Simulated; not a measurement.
# Si2Cr6, a composed functional: a self-consistent calculation at fixed positions

Program: an electronic-structure code (development build), plane waves with its own PAW datasets. The cell is strained, with displaced atoms. It was generated, and needn't be a real material.

## Input

Lengths are in Å, energies in eV and positions fractional. Keys for the starting density, mixing and convergence are left out.

```yaml
crystal:
  lattice:
    - [4.454794, 0.050566, -0.019644]
    - [0.050566, 4.511881, -0.046828]
    - [-0.019644, -0.046828, 4.390899]
  atoms:
    - { symbol: Si, position: [0.012108, 0.002656, 0.00995] }
    - { symbol: Si, position: [0.498805, 0.499738, 0.501034] }
    - { symbol: Cr, position: [0.006874, 0.495365, 0.247284] }
    - { symbol: Cr, position: [0.990199, 0.492819, 0.746779] }
    - { symbol: Cr, position: [0.250619, 0.999742, 0.493003] }
    - { symbol: Cr, position: [0.747943, 0.993904, 0.509297] }
    - { symbol: Cr, position: [0.49558, 0.745708, 0.995548] }
    - { symbol: Cr, position: [0.5015, 0.245762, 0.990062] }
kpoints:
  mp_grid: { grid: [4, 4, 4], shift: [0.0, 0.0, 0.0] }
magnetization:
  spin_polarized: false
scf:
  occupations: { method: fermi_dirac }
  lower_state_search: "off"
hamiltonian:
  pseudopotentials: { kind: paw }
  xc: { exchange: pbe, correlation: lda }
basis:
  ecutwfc: 420
```

## Result

- Free energy: -21718.1195 eV per cell, -2714.7649 eV per atom (its zero depends on the PAW datasets)
- Energy extrapolated to zero smearing: -21718.0245 eV per cell
- Valence electrons: 92
- k-points at the start of the run: 36
- Spin: not polarised

Electrons near each atom are the smooth valence density's integral over a sphere (radii in Å: Si 1.40, Cr 1.40). The spheres may overlap, only waves up to 11 Å⁻¹ are summed, and the values aren't ionic charges.

| Atom | Electrons |
|---|---|
| Si 1 | 4.24 |
| Si 2 | 4.24 |
| Cr 3 | 14.26 |
| Cr 4 | 14.25 |
| Cr 5 | 14.26 |
| Cr 6 | 14.21 |
| Cr 7 | 14.21 |
| Cr 8 | 14.21 |

Long-wave Fourier components of the smooth valence density, as the integral over the cell of the density times exp(-iG·r), in electrons:

| h k l | d, Å | Re | Im |
|---|---|---|---|
| 0 1 0 | 4.510 | 0.01 | -0.45 |
| 1 0 0 | 4.454 | -0.23 | -0.20 |
| 0 0 1 | 4.390 | -0.04 | 1.08 |
| 1 1 0 | 3.205 | -17.2 | -1.05 |
| 0 1 -1 | 3.179 | -17.4 | -0.46 |
| 1 0 -1 | 3.140 | -14.7 | 0.72 |
| 1 -1 0 | 3.134 | -17.1 | 0.48 |
| 0 1 1 | 3.114 | -16.4 | -0.33 |
| 1 0 1 | 3.113 | -18.8 | -1.29 |
| 1 1 -1 | 2.615 | 0.95 | -0.03 |
| 1 1 1 | 2.563 | 0.65 | -0.05 |
| 1 -1 1 | 2.561 | -0.28 | -0.07 |
| 1 -1 -1 | 2.541 | -0.62 | 0.06 |
| 0 2 0 | 2.255 | 15.7 | 0.90 |

This state isn't known to be the ground state. Spin polarisation was switched off, and a magnetic state may lie much lower.
